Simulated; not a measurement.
# Bi4, a composed functional: a self-consistent calculation at fixed positions

Program: an electronic-structure code (development build), plane waves with its own PAW datasets. The cell is a slab in vacuum. It was generated, and needn't be a real material.

## Input

Lengths are in Å, energies in eV and positions fractional. Keys for the starting density, mixing and convergence are left out.

```yaml
crystal:
  lattice:
    - [4.884316, 0.0, 0.0]
    - [-0.718736, 3.103748, 0.0]
    - [0.0, 0.0, 22.46038505]
  atoms:
    - { symbol: Bi, position: [0.808551, 0.309371, 0.37844409] }
    - { symbol: Bi, position: [0.171962, 0.681378, 0.43989469] }
    - { symbol: Bi, position: [0.801733, 0.336122, 0.5444486] }
    - { symbol: Bi, position: [0.250311, 0.67385, 0.62155591] }
kpoints:
  mp_grid: { grid: [4, 6, 1], shift: [0.0, 0.0, 0.0] }
magnetization:
  spin_polarized: false
scf:
  occupations: { method: fermi_dirac }
  lower_state_search: "off"
hamiltonian:
  pseudopotentials: { kind: paw }
  xc:
    exchange: { pbe: { weight: 1.0, kappa: 1.24, mu: 0.1629 } }
    correlation: { pbe: { weight: 1.0, beta: 0.0332 } }
efield:
  axis: 3
  dipole_correction: true
  amplitude: -0.12
basis:
  ecutwfc: 420
```

## Result

- Free energy: -49328.5335 eV per cell, -12332.1334 eV per atom (its zero depends on the PAW datasets)
- Energy extrapolated to zero smearing: -49328.4931 eV per cell
- Valence electrons: 60
- k-points at the start of the run: 14
- Spin: not polarised

Electrons near each atom are the smooth valence density's integral over a sphere (radii in Å: Bi 1.40). The spheres may overlap, only waves up to 11 Å⁻¹ are summed, and the values aren't ionic charges.

| Atom | Electrons |
|---|---|
| Bi 1 | 13.16 |
| Bi 2 | 13.19 |
| Bi 3 | 12.90 |
| Bi 4 | 12.86 |

Long-wave Fourier components of the smooth valence density, as its integral over the cell times exp(-iG·r), in electrons:

| h k l | d, Å | Re | Im |
|---|---|---|---|
| 0 0 1 | 22.460 | -49.3 | -1.36 |
| 0 0 2 | 11.230 | 23.6 | 2.20 |
| 0 0 3 | 7.487 | 3.00 | -2.18 |
| 0 0 4 | 5.615 | -18.2 | 1.24 |
| 1 0 0 | 4.758 | 12.9 | -0.04 |
| 1 0 1 | 4.655 | -2.75 | -4.20 |
| 1 0 -1 | 4.655 | -19.6 | 3.28 |
| 0 0 5 | 4.492 | 18.5 | 0.35 |
| 1 0 2 | 4.381 | -2.18 | 7.24 |
| 1 0 -2 | 4.381 | 15.7 | -3.86 |
| 1 0 3 | 4.016 | -2.28 | -7.78 |
| 1 0 -3 | 4.016 | -1.32 | 1.64 |
| 0 0 6 | 3.743 | -9.72 | -2.18 |
| 1 0 4 | 3.630 | 13.0 | 6.07 |

This state isn't known to be the ground state.
